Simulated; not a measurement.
# F2Ba2O2Pd, r2SCAN: a self-consistent calculation at fixed positions

Program: an electronic-structure code (development build), plane waves with its own PAW datasets. The cell matches entry 7117865 of the Crystallography Open Database, at 1.014 times its volume per atom.

## Input

Lengths are in Å, energies in eV and positions fractional. Keys for the starting density, mixing and convergence are left out.

```yaml
crystal:
  lattice:
    - [0.0, 4.158926, 0.0]
    - [4.158926, 0.0, 0.0]
    - [2.079463, 2.079463, -7.055396]
  atoms:
    - { symbol: F, position: [0.75, 0.25, 0.5] }
    - { symbol: F, position: [0.25, 0.75, 0.5] }
    - { symbol: Ba, position: [0.3652, 0.3652, 0.2696] }
    - { symbol: Ba, position: [0.6348, 0.6348, 0.7304] }
    - { symbol: O, position: [0.5, 0.0, 0.0] }
    - { symbol: O, position: [0.0, 0.5, 0.0] }
    - { symbol: Pd, position: [0.0, 0.0, 0.0] }
kpoints:
  mp_grid: { grid: [5, 5, 3], shift: [0.0, 0.0, 0.5] }
magnetization:
  spin_polarized: false
scf:
  occupations: { method: gaussian, width: 0.1889 }
  lower_state_search: "off"
hamiltonian:
  pseudopotentials: { kind: paw }
  xc: r2scan
basis:
  ecutwfc: 500
```

## Result

- Free energy: -21679.7489 eV per cell, -3097.1070 eV per atom (its zero depends on the PAW datasets)
- Energy extrapolated to zero smearing: -21679.7300 eV per cell
- Valence electrons: 64
- k-points at the start of the run: 24
- Spin: not polarised

Electrons near each atom are the smooth valence density's integral over a sphere (radii in Å: F 0.96, Ba 1.40, O 0.95, Pd 1.40). The spheres may overlap, only waves up to 11 Å⁻¹ are summed, and the values aren't ionic charges.

| Atom | Electrons |
|---|---|
| F 1 | 6.74 |
| F 2 | 6.74 |
| Ba 3 | 7.39 |
| Ba 4 | 7.39 |
| O 5 | 5.65 |
| O 6 | 5.65 |
| Pd 7 | 17.36 |

Long-wave Fourier components of the smooth valence density, as its integral over the cell times exp(-iG·r), in electrons:

| h k l | d, Å | Re | Im |
|---|---|---|---|
| 0 0 1 | 7.055 | 12.5 | 0.00 |
| 0 1 0 | 3.989 | 6.80 | 0.00 |
| 0 1 1 | 3.989 | 6.80 | 0.00 |
| 1 0 0 | 3.989 | 6.80 | 0.00 |
| 1 0 1 | 3.989 | 6.80 | 0.00 |
| 0 0 2 | 3.528 | 26.1 | 0.00 |
| 0 1 2 | 3.116 | 18.0 | 0.00 |
| 0 1 -1 | 3.116 | 18.0 | 0.00 |
| 1 0 2 | 3.116 | 18.0 | 0.00 |
| 1 0 -1 | 3.116 | 18.0 | 0.00 |
| 1 1 1 | 2.941 | -1.89 | 0.00 |
| 1 -1 0 | 2.941 | -1.89 | 0.00 |
| 1 1 0 | 2.714 | 12.1 | 0.00 |
| 1 1 2 | 2.714 | 12.1 | 0.00 |

This state isn't known to be the ground state.
